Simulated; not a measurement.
# O3In4, r2SCAN: a self-consistent calculation at fixed positions

Program: an electronic-structure code (development build), plane waves with its own PAW datasets. The system is an isolated atom, molecule or cluster in a periodic box.

## Input

Lengths are in Å, energies in eV and positions fractional. Keys for the starting density, mixing and convergence are left out.

```yaml
crystal:
  lattice:
    - [14.280867, 0.0, 0.0]
    - [0.0, 14.280867, 0.0]
    - [0.0, 0.0, 14.280867]
  atoms:
    - { symbol: O, position: [0.5, 0.5, 0.5] }
    - { symbol: In, position: [0.472501936, 0.577123848, 0.61770355] }
    - { symbol: In, position: [0.527498064, 0.577123848, 0.38229645] }
    - { symbol: In, position: [0.387772128, 0.406797329, 0.5] }
    - { symbol: O, position: [0.360274064, 0.483921177, 0.61770355] }
    - { symbol: In, position: [0.612227872, 0.406797329, 0.5] }
    - { symbol: O, position: [0.639725936, 0.483921177, 0.38229645] }
kpoints:
  mp_grid: { grid: [1, 1, 1], shift: [0.0, 0.0, 0.0] }
magnetization:
  spin_polarized: false
scf:
  occupations: { method: fermi_dirac }
  lower_state_search: "off"
hamiltonian:
  pseudopotentials: { kind: paw }
  xc: r2scan
basis:
  ecutwfc: 500
```

## Result

- Free energy: -24146.1980 eV per cell, -3449.4569 eV per atom (its zero depends on the PAW datasets)
- Energy extrapolated to zero smearing: -24146.0816 eV per cell
- Valence electrons: 70
- k-points at the start of the run: 1
- Spin: not polarised

Electrons near each atom are the smooth valence density's integral over a sphere (radii in Å: O 0.95, In 1.40). The spheres may overlap, only waves up to 11 Å⁻¹ are summed, and the values aren't ionic charges.

| Atom | Electrons |
|---|---|
| O 1 | 5.84 |
| In 2 | 11.53 |
| In 3 | 11.53 |
| In 4 | 11.53 |
| O 5 | 5.59 |
| In 6 | 11.53 |
| O 7 | 5.59 |

Long-wave Fourier components of the smooth valence density, as its integral over the cell times exp(-iG·r), in electrons:

| h k l | d, Å | Re | Im |
|---|---|---|---|
| 0 0 1 | 14.281 | -58.4 | 0.00 |
| 0 1 0 | 14.281 | -61.1 | -3.42 |
| 1 0 0 | 14.281 | -57.4 | 0.00 |
| 0 1 1 | 10.098 | 50.8 | 5.97 |
| 0 1 -1 | 10.098 | 50.8 | 5.97 |
| 1 0 1 | 10.098 | 56.9 | 0.00 |
| 1 0 -1 | 10.098 | 38.4 | 0.00 |
| 1 1 0 | 10.098 | 50.0 | -0.15 |
| 1 -1 0 | 10.098 | 50.0 | 0.15 |
| 1 1 1 | 8.245 | -50.3 | -1.89 |
| 1 1 -1 | 8.245 | -32.7 | -3.13 |
| 1 -1 1 | 8.245 | -50.3 | 1.89 |
| 1 -1 -1 | 8.245 | -32.7 | 3.13 |
| 0 0 2 | 7.140 | 31.6 | 0.00 |

This state isn't known to be the ground state.
